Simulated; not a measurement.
# Sb2Tm2, r2SCAN +U: a self-consistent calculation at fixed positions

Program: an electronic-structure code (development build), plane waves with its own PAW datasets. The cell matches entry 1539392 of the Crystallography Open Database, at 0.999 times its volume per atom.

## Input

Lengths are in Å, energies in eV and positions fractional. Keys for the starting density, mixing and convergence are left out.

```yaml
crystal:
  lattice:
    - [3.05149149, 3.05149149, 6.10298298]
    - [6.10298298, 3.05149149, 3.05149149]
    - [3.05149149, 6.10298298, 3.05149149]
  atoms:
    - { symbol: Sb, position: [0.0, 0.0, 0.0] }
    - { symbol: Sb, position: [0.5, 0.5, 0.5] }
    - { symbol: Tm, position: [0.25, 0.25, 0.25], spin: 2.0 }
    - { symbol: Tm, position: [0.75, 0.75, 0.75], spin: -2.0 }
kpoints:
  mp_grid: { grid: [5, 5, 5], shift: [0.0, 0.0, 0.0] }
magnetization:
  spin_polarized: true
scf:
  occupations: { method: fermi_dirac, width: 0.0235 }
hamiltonian:
  pseudopotentials: { kind: paw }
  xc: r2scan
  hubbard: { projectors: atomic, sites: [{ species: Tm, l: f, u_eff: 6.89 }] }
basis:
  ecutwfc: 500
```

## Result

- Free energy: -38847.9389 eV per cell, -9711.9847 eV per atom (its zero depends on the PAW datasets)
- Energy extrapolated to zero smearing: -38847.9385 eV per cell
- Valence electrons: 76
- k-points at the start of the run: 63 (the crystal's symmetry wasn't imposed)
- Spin: collinear
- Total spin moment of the cell: about 0.0 μB

Electrons near each atom are the smooth valence density's integral over a sphere (radii in Å: Sb 1.40, Tm 1.40). The spheres may overlap, only waves up to 11 Å⁻¹ are summed, and the values aren't ionic charges. The spin moments are the program's own, from other spheres that don't overlap.

| Atom | Electrons | Spin moment, μB |
|---|---|---|
| Sb 1 | 13.36 | 0.00 |
| Sb 2 | 13.36 | 0.00 |
| Tm 3 | 20.58 | 2.04 |
| Tm 4 | 20.58 | -2.04 |

Long-wave Fourier components of the smooth valence density, as its integral over the cell times exp(-iG·r), in electrons:

| h k l | d, Å | Re | Im |
|---|---|---|---|
| 2 2 2 | 3.524 | -13.5 | 0.00 |
| 0 1 1 | 3.524 | -13.5 | 0.00 |
| 1 1 0 | 3.524 | -13.5 | 0.00 |
| 1 0 1 | 3.524 | -13.5 | 0.00 |
| 1 1 2 | 3.051 | 49.4 | 0.00 |
| 1 2 1 | 3.051 | 49.4 | 0.00 |
| 2 1 1 | 3.051 | 49.4 | 0.00 |
| 2 3 2 | 2.349 | 0.00 | -0.03 |
| 3 2 2 | 2.349 | 0.00 | 0.03 |
| 1 0 -1 | 2.158 | 37.2 | 0.00 |
| 2 3 3 | 2.158 | 37.3 | 0.00 |
| 0 1 -1 | 2.158 | 37.2 | 0.00 |
| 1 -1 0 | 2.158 | 37.3 | 0.00 |
| 3 3 2 | 2.158 | 37.3 | 0.00 |

This state isn't known to be the ground state. An open f shell has many self-consistent states, and a run often ends in a higher one.
